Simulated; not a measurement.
# ReF6K2, a composed functional: a self-consistent calculation at fixed positions

Program: an electronic-structure code (development build), plane waves with its own PAW datasets. The cell is a known structure type with other elements put in, then strained and with its atoms displaced. It was generated, and needn't be a real material.

## Input

Lengths are in Å, energies in eV and positions fractional. Keys for the starting density, mixing and convergence are left out.

```yaml
crystal:
  lattice:
    - [2.888359, 5.018208, -0.004948]
    - [-2.862176, 5.003092, 0.015123]
    - [-0.015801, 0.004625, 4.562228]
  atoms:
    - { symbol: Re, position: [0.016497, 0.994805, 0.030572] }
    - { symbol: F, position: [0.33999, 0.845826, 0.268961] }
    - { symbol: F, position: [0.835888, 0.332871, 0.231227] }
    - { symbol: F, position: [0.812178, 0.858976, 0.178892] }
    - { symbol: F, position: [0.220808, 0.09934, 0.777008] }
    - { symbol: F, position: [0.16183, 0.680563, 0.773723] }
    - { symbol: F, position: [0.69733, 0.179097, 0.812179] }
    - { symbol: K, position: [0.319872, 0.365152, 0.310649] }
    - { symbol: K, position: [0.740972, 0.65514, 0.717014] }
kpoints:
  mp_grid: { grid: [4, 4, 4], shift: [0.5, 0.0, 0.0] }
magnetization:
  spin_polarized: false
scf:
  occupations: { method: fermi_dirac }
  lower_state_search: "off"
hamiltonian:
  pseudopotentials: { kind: paw }
  xc: { exchange: rpbe, correlation: lyp }
basis:
  ecutwfc: 420
```

## Result

- Free energy: -18827.1409 eV per cell, -2091.9045 eV per atom (its zero depends on the PAW datasets)
- Energy extrapolated to zero smearing: -18826.9477 eV per cell
- Valence electrons: 75
- k-points at the start of the run: 32
- Spin: not polarised

Electrons near each atom are the smooth valence density's integral over a sphere (radii in Å: Re 1.40, F 0.96, K 1.40). The spheres may overlap, only waves up to 11 Å⁻¹ are summed, and the values aren't ionic charges.

| Atom | Electrons |
|---|---|
| Re 1 | 14.58 |
| F 2 | 6.74 |
| F 3 | 6.76 |
| F 4 | 6.82 |
| F 5 | 6.75 |
| F 6 | 6.76 |
| F 7 | 6.79 |
| K 8 | 7.83 |
| K 9 | 7.86 |

Long-wave Fourier components of the smooth valence density, as the integral over the cell of the density times exp(-iG·r), in electrons:

| h k l | d, Å | Re | Im |
|---|---|---|---|
| 1 1 0 | 5.011 | 11.3 | -0.52 |
| 1 0 0 | 4.999 | 12.9 | -0.25 |
| 0 1 0 | 4.976 | 12.8 | 1.91 |
| 0 0 1 | 4.562 | 14.1 | -1.64 |
| 1 0 -1 | 3.378 | 11.2 | 3.06 |
| 1 1 1 | 3.377 | 9.79 | -0.25 |
| 0 1 1 | 3.375 | 11.5 | -0.65 |
| 1 1 -1 | 3.370 | 12.2 | 3.89 |
| 1 0 1 | 3.361 | 11.3 | 4.33 |
| 0 1 -1 | 3.351 | 14.4 | 0.40 |
| 2 1 0 | 2.895 | 5.92 | -1.44 |
| 1 2 0 | 2.882 | 6.61 | -7.02 |
| 1 -1 0 | 2.875 | 4.11 | -4.48 |
| 2 2 0 | 2.505 | -8.82 | 1.42 |

This state isn't known to be the ground state.
